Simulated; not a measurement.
# H4Tl2Al2, PBE: a self-consistent calculation at fixed positions

Program: an electronic-structure code (development build), plane waves with its own PAW datasets. The cell is a known structure type with other elements put in, at an estimated volume. It was generated, and needn't be a real material.

## Input

Lengths are in Å, energies in eV and positions fractional. Keys for the starting density, mixing and convergence are left out.

```yaml
crystal:
  lattice:
    - [2.65546, 4.599388, 0.0]
    - [-2.65546, 4.599388, 0.0]
    - [-2.65546, 1.533126, 4.56349]
  atoms:
    - { symbol: H, position: [0.5, 0.5, 0.0] }
    - { symbol: H, position: [0.0, 0.5, 0.0] }
    - { symbol: H, position: [0.5, 0.0, 0.0] }
    - { symbol: H, position: [0.5, 0.0, 0.5] }
    - { symbol: Tl, position: [0.123, 0.754, 0.369] }
    - { symbol: Tl, position: [0.877, 0.246, 0.631] }
    - { symbol: Al, position: [0.381, 0.238, 0.143] }
    - { symbol: Al, position: [0.619, 0.762, 0.857] }
kpoints:
  mp_grid: { grid: [4, 5, 4], shift: [0.5, 0.5, 0.0] }
magnetization:
  spin_polarized: false
scf:
  occupations: { method: fermi_dirac, width: 0.0116 }
  lower_state_search: "off"
hamiltonian:
  pseudopotentials: { kind: paw }
  xc: pbe
basis:
  ecutwfc: 420
```

## Result

- Free energy: -24023.7837 eV per cell, -3002.9730 eV per atom (its zero depends on the PAW datasets)
- Energy extrapolated to zero smearing: -24023.7827 eV per cell
- Valence electrons: 36
- k-points at the start of the run: 40
- Spin: not polarised

Electrons near each atom are the smooth valence density's integral over a sphere (radii in Å: H 0.66, Tl 1.40, Al 1.40). The spheres may overlap, only waves up to 11 Å⁻¹ are summed, and the values aren't ionic charges.

| Atom | Electrons |
|---|---|
| H 1 | 0.73 |
| H 2 | 0.73 |
| H 3 | 0.73 |
| H 4 | 0.75 |
| Tl 5 | 11.27 |
| Tl 6 | 11.27 |
| Al 7 | 2.36 |
| Al 8 | 2.36 |

Long-wave Fourier components of the smooth valence density, as its integral over the cell times exp(-iG·r), in electrons:

| h k l | d, Å | Re | Im |
|---|---|---|---|
| 0 0 1 | 4.564 | -9.68 | 0.00 |
| 1 0 0 | 4.360 | 9.81 | 0.00 |
| 1 1 0 | 4.360 | 9.84 | 0.00 |
| 0 1 1 | 4.360 | 9.85 | 0.00 |
| 1 1 1 | 3.818 | 0.61 | 0.00 |
| 1 0 -1 | 3.818 | 0.60 | 0.00 |
| 0 1 0 | 3.818 | 0.63 | 0.00 |
| 0 1 2 | 2.746 | -13.0 | 0.00 |
| 1 0 1 | 2.746 | -12.9 | 0.00 |
| 1 1 -1 | 2.746 | -13.0 | 0.00 |
| 1 -1 -1 | 2.655 | 12.3 | 0.00 |
| 2 1 0 | 2.655 | 12.3 | 0.00 |
| 1 2 1 | 2.655 | 12.3 | 0.00 |
| 1 1 2 | 2.353 | -8.65 | 0.00 |

This state isn't known to be the ground state.
